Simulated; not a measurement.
# Sc4Li2P8, BLYP: a self-consistent calculation at fixed positions

Program: an electronic-structure code (development build), plane waves with its own PAW datasets. The cell is a known structure type with other elements put in, at an estimated volume. It was generated, and needn't be a real material.

## Input

Lengths are in Å, energies in eV and positions fractional. Keys for the starting density, mixing and convergence are left out.

```yaml
crystal:
  lattice:
    - [-3.088277, 4.201831, 0.0]
    - [3.088277, 0.0, 10.351279]
    - [3.088277, 4.201831, 0.0]
  atoms:
    - { symbol: Sc, position: [0.28814, 0.57628, 0.96186] }
    - { symbol: Sc, position: [0.96186, 0.92372, 0.28814] }
    - { symbol: Sc, position: [0.71186, 0.42372, 0.03814] }
    - { symbol: Sc, position: [0.03814, 0.07628, 0.71186] }
    - { symbol: Li, position: [0.125, 0.25, 0.125] }
    - { symbol: Li, position: [0.875, 0.75, 0.875] }
    - { symbol: P, position: [0.11932, 0.59446, 0.39906] }
    - { symbol: P, position: [0.47514, 0.59446, 0.50648] }
    - { symbol: P, position: [0.50648, 0.90554, 0.47514] }
    - { symbol: P, position: [0.39906, 0.90554, 0.11932] }
    - { symbol: P, position: [0.88068, 0.40554, 0.60094] }
    - { symbol: P, position: [0.52486, 0.40554, 0.49352] }
    - { symbol: P, position: [0.49352, 0.09446, 0.52486] }
    - { symbol: P, position: [0.60094, 0.09446, 0.88068] }
kpoints:
  mp_grid: { grid: [4, 2, 4], shift: [0.0, 0.0, 0.0] }
magnetization:
  spin_polarized: false
scf:
  occupations: { method: fermi_dirac }
  lower_state_search: "off"
hamiltonian:
  pseudopotentials: { kind: paw }
  xc: blyp
basis:
  ecutwfc: 420
```

## Result

- Free energy: -15049.1585 eV per cell, -1074.9399 eV per atom (its zero depends on the PAW datasets)
- Energy extrapolated to zero smearing: -15049.0248 eV per cell
- Valence electrons: 90
- k-points at the start of the run: 14
- Spin: not polarised

Electrons near each atom are the smooth valence density's integral over a sphere (radii in Å: Sc 1.40, Li 1.40, P 1.39). The spheres may overlap, only waves up to 11 Å⁻¹ are summed, and the values aren't ionic charges.

| Atom | Electrons |
|---|---|
| Sc 1 | 10.01 |
| Sc 2 | 10.01 |
| Sc 3 | 10.01 |
| Sc 4 | 10.01 |
| Li 5 | 2.43 |
| Li 6 | 2.43 |
| P 7 | 5.12 |
| P 8 | 5.12 |
| P 9 | 5.12 |
| P 10 | 5.12 |
| P 11 | 5.12 |
| P 12 | 5.12 |
| P 13 | 5.12 |
| P 14 | 5.12 |

Long-wave Fourier components of the smooth valence density, as its integral over the cell times exp(-iG·r), in electrons:

| h k l | d, Å | Re | Im |
|---|---|---|---|
| 0 2 0 | 5.176 | 26.5 | 0.00 |
| 0 0 1 | 4.839 | 1.82 | 0.00 |
| 0 1 1 | 4.839 | -1.82 | 0.00 |
| 1 0 0 | 4.839 | 1.82 | 0.00 |
| 1 -1 0 | 4.839 | 1.82 | 0.00 |
| 0 1 -1 | 4.037 | -16.3 | 0.00 |
| 0 2 1 | 4.037 | 16.3 | 0.00 |
| 1 1 0 | 4.037 | 16.3 | 0.00 |
| 1 -2 0 | 4.037 | 16.3 | 0.00 |
| 1 1 1 | 3.893 | 8.62 | 0.00 |
| 1 -1 1 | 3.893 | -8.62 | 0.00 |
| 0 2 -1 | 3.183 | -14.3 | 0.00 |
| 0 3 1 | 3.183 | 14.3 | 0.00 |
| 1 2 0 | 3.183 | -14.3 | 0.00 |

This state isn't known to be the ground state.
